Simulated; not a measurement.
# Ga2Ir2Ho, PBE: a self-consistent calculation at fixed positions

Program: an electronic-structure code (development build), plane waves with its own PAW datasets. The cell is a known structure type with other elements put in, then strained and with its atoms displaced. It was generated, and needn't be a real material.

## Input

Lengths are in Å, energies in eV and positions fractional. Keys for the starting density, mixing and convergence are left out.

```yaml
crystal:
  lattice:
    - [-0.063002, 3.916075, -0.021574]
    - [3.981074, -0.063002, -0.120625]
    - [2.120206, 1.955363, -5.518956]
  atoms:
    - { symbol: Ga, position: [0.397777, 0.385233, 0.246485] }
    - { symbol: Ga, position: [0.62482, 0.60406, 0.748253] }
    - { symbol: Ir, position: [0.730342, 0.245723, 0.514389] }
    - { symbol: Ir, position: [0.231824, 0.740338, 0.505988] }
    - { symbol: Ho, position: [0.974829, 0.003292, 0.004112] }
kpoints:
  mp_grid: { grid: [5, 5, 4], shift: [0.0, 0.5, 0.5] }
magnetization:
  spin_polarized: false
scf:
  occupations: { method: fermi_dirac }
  lower_state_search: "off"
hamiltonian:
  pseudopotentials: { kind: paw }
  xc: pbe
basis:
  ecutwfc: 420
```

## Result

- Free energy: -42755.8246 eV per cell, -8551.1649 eV per atom (its zero depends on the PAW datasets)
- Energy extrapolated to zero smearing: -42755.4557 eV per cell
- Valence electrons: 81
- k-points at the start of the run: 50
- Spin: not polarised

Electrons near each atom are the smooth valence density's integral over a sphere (radii in Å: Ga 1.40, Ir 1.40, Ho 1.40). The spheres may overlap, only waves up to 11 Å⁻¹ are summed, and the values aren't ionic charges.

| Atom | Electrons |
|---|---|
| Ga 1 | 12.72 |
| Ga 2 | 12.98 |
| Ir 3 | 16.27 |
| Ir 4 | 16.26 |
| Ho 5 | 18.94 |

Long-wave Fourier components of the smooth valence density, as its integral over the cell times exp(-iG·r), in electrons:

| h k l | d, Å | Re | Im |
|---|---|---|---|
| 0 0 1 | 5.440 | -10.6 | 1.38 |
| 0 1 1 | 3.807 | 3.63 | -1.40 |
| 1 0 1 | 3.698 | 1.47 | 2.74 |
| 1 0 0 | 3.669 | -0.15 | 3.50 |
| 0 1 0 | 3.663 | -0.61 | -0.86 |
| 1 -1 0 | 2.835 | 11.6 | -0.95 |
| 0 1 2 | 2.763 | 24.7 | 0.07 |
| 1 1 1 | 2.745 | 11.7 | -0.74 |
| 0 0 2 | 2.720 | 13.0 | -3.52 |
| 1 0 2 | 2.677 | 26.0 | 0.84 |
| 1 0 -1 | 2.644 | 23.6 | 1.41 |
| 0 1 -1 | 2.602 | 22.5 | 0.22 |
| 1 -1 -1 | 2.550 | 27.8 | 4.80 |
| 1 1 2 | 2.501 | 25.3 | 1.59 |

This state isn't known to be the ground state.
